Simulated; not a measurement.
# Mo2F4, r2SCAN: a self-consistent calculation at fixed positions

Program: an electronic-structure code (development build), plane waves with its own PAW datasets. The cell is a known structure type with other elements put in, at an estimated volume. It was generated, and needn't be a real material.

## Input

Lengths are in Å, energies in eV and positions fractional. Keys for the starting density, mixing and convergence are left out.

```yaml
crystal:
  lattice:
    - [0.0, 2.841562, 0.0]
    - [3.903704, -1.420781, 0.0]
    - [-0.6463, 1.420781, -5.792765]
  atoms:
    - { symbol: Mo, position: [0.8452, 0.3922, 0.7018] }
    - { symbol: Mo, position: [0.1548, 0.6078, 0.2982] }
    - { symbol: F, position: [0.1665, 0.2568, 0.9688] }
    - { symbol: F, position: [0.8785, 0.7432, 0.0312] }
    - { symbol: F, position: [0.5933, 0.8021, 0.6067] }
    - { symbol: F, position: [0.3979, 0.1979, 0.3933] }
kpoints:
  mp_grid: { grid: [7, 5, 3], shift: [0.0, 0.5, 0.5] }
magnetization:
  spin_polarized: false
scf:
  occupations: { method: fermi_dirac, width: 0.0348 }
  lower_state_search: "off"
hamiltonian:
  pseudopotentials: { kind: paw }
  xc: r2scan
basis:
  ecutwfc: 500
```

## Result

- Free energy: -13168.8790 eV per cell, -2194.8132 eV per atom (its zero depends on the PAW datasets)
- Energy extrapolated to zero smearing: -13168.8676 eV per cell
- Valence electrons: 56
- k-points at the start of the run: 53
- Spin: not polarised

Electrons near each atom are the smooth valence density's integral over a sphere (radii in Å: Mo 1.40, F 0.96). The spheres may overlap, only waves up to 11 Å⁻¹ are summed, and the values aren't ionic charges.

| Atom | Electrons |
|---|---|
| Mo 1 | 12.61 |
| Mo 2 | 12.61 |
| F 3 | 6.77 |
| F 4 | 6.77 |
| F 5 | 6.78 |
| F 6 | 6.78 |

Long-wave Fourier components of the smooth valence density, as its integral over the cell times exp(-iG·r), in electrons:

| h k l | d, Å | Re | Im |
|---|---|---|---|
| 0 0 1 | 5.793 | -4.29 | 0.00 |
| 0 1 0 | 3.880 | -11.5 | 0.00 |
| 0 1 -1 | 3.403 | -5.09 | 0.00 |
| 0 1 1 | 3.070 | 5.76 | 0.00 |
| 0 0 2 | 2.896 | 0.16 | 0.00 |
| 1 0 0 | 2.622 | 5.49 | -1.09 |
| 1 -1 1 | 2.622 | 5.49 | -1.09 |
| 1 0 1 | 2.579 | -2.11 | -1.00 |
| 1 -1 0 | 2.579 | -2.12 | -1.00 |
| 0 1 -2 | 2.455 | 0.11 | 0.00 |
| 1 0 -1 | 2.236 | 19.3 | -0.35 |
| 1 -1 2 | 2.236 | 19.3 | -0.35 |
| 0 1 2 | 2.207 | 14.6 | 0.00 |
| 1 0 2 | 2.157 | 10.8 | -0.95 |

This state isn't known to be the ground state.
